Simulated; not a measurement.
# Sb2InAg2, a composed functional: a self-consistent calculation at fixed positions

Program: an electronic-structure code (development build), plane waves with its own PAW datasets. The cell is a known structure type with other elements put in, at an estimated volume. It was generated, and needn't be a real material.

## Input

Lengths are in Å, energies in eV and positions fractional. Keys for the starting density, mixing and convergence are left out.

```yaml
crystal:
  lattice:
    - [4.827979, 0.0, 0.0]
    - [-2.413989, 4.181154, 0.0]
    - [0.0, 0.0, 7.828594]
  atoms:
    - { symbol: Sb, position: [0.6667, 0.3333, 0.24529] }
    - { symbol: Sb, position: [0.3333, 0.6667, 0.75471] }
    - { symbol: In, position: [0.0, 0.0, 0.0] }
    - { symbol: Ag, position: [0.6667, 0.3333, 0.6317] }
    - { symbol: Ag, position: [0.3333, 0.6667, 0.3683] }
kpoints:
  mp_grid: { grid: [3, 3, 1], shift: [0, 0, 0] }
magnetization:
  spin_polarized: false
scf:
  occupations: { method: fermi_dirac }
hamiltonian:
  pseudopotentials: { kind: paw }
  xc: { exchange: pbesol, correlation: pbesol, exx: { coeff: 0.44 } }
basis:
  ecutwfc: 420
```

## Result

The hybrid ran on the mesh above. Its free energy and density were then corrected to a 4×4×3 mesh, by adding the change that a PBEsol run showed between the two meshes.

- Free energy: -33590.9156 eV per cell, -6718.1831 eV per atom (its zero depends on the PAW datasets)
- Valence electrons: 81
- k-points at the start of the run: 4
- Spin: not polarised

Electrons near each atom are the smooth valence density's integral over a sphere (radii in Å: Sb 1.40, In 1.40, Ag 1.40). The spheres may overlap, only waves up to 11 Å⁻¹ are summed, and the values aren't ionic charges.

| Atom | Electrons |
|---|---|
| Sb 1 | 12.93 |
| Sb 2 | 12.93 |
| In 3 | 11.17 |
| Ag 4 | 17.94 |
| Ag 5 | 17.94 |

Long-wave Fourier components of the smooth valence density, as its integral over the cell times exp(-iG·r), in electrons:

| h k l | d, Å | Re | Im |
|---|---|---|---|
| 0 0 1 | 7.829 | -11.5 | 0.00 |
| 0 1 0 | 4.181 | -16.8 | 0.00 |
| 1 0 0 | 4.181 | -16.8 | 0.00 |
| 1 -1 0 | 4.181 | -16.8 | 0.00 |
| 0 0 2 | 3.914 | -14.6 | 0.00 |
| 0 1 1 | 3.688 | 18.6 | 0.00 |
| 0 1 -1 | 3.688 | 17.6 | 0.00 |
| 1 0 1 | 3.688 | 17.6 | 0.00 |
| 1 0 -1 | 3.688 | 18.6 | 0.00 |
| 1 -1 1 | 3.688 | 18.7 | 0.00 |
| 1 -1 -1 | 3.688 | 17.6 | 0.00 |
| 0 1 2 | 2.857 | -5.27 | 0.00 |
| 0 1 -2 | 2.857 | 38.6 | 0.00 |
| 1 0 2 | 2.857 | 38.6 | 0.00 |

This state isn't known to be the ground state.
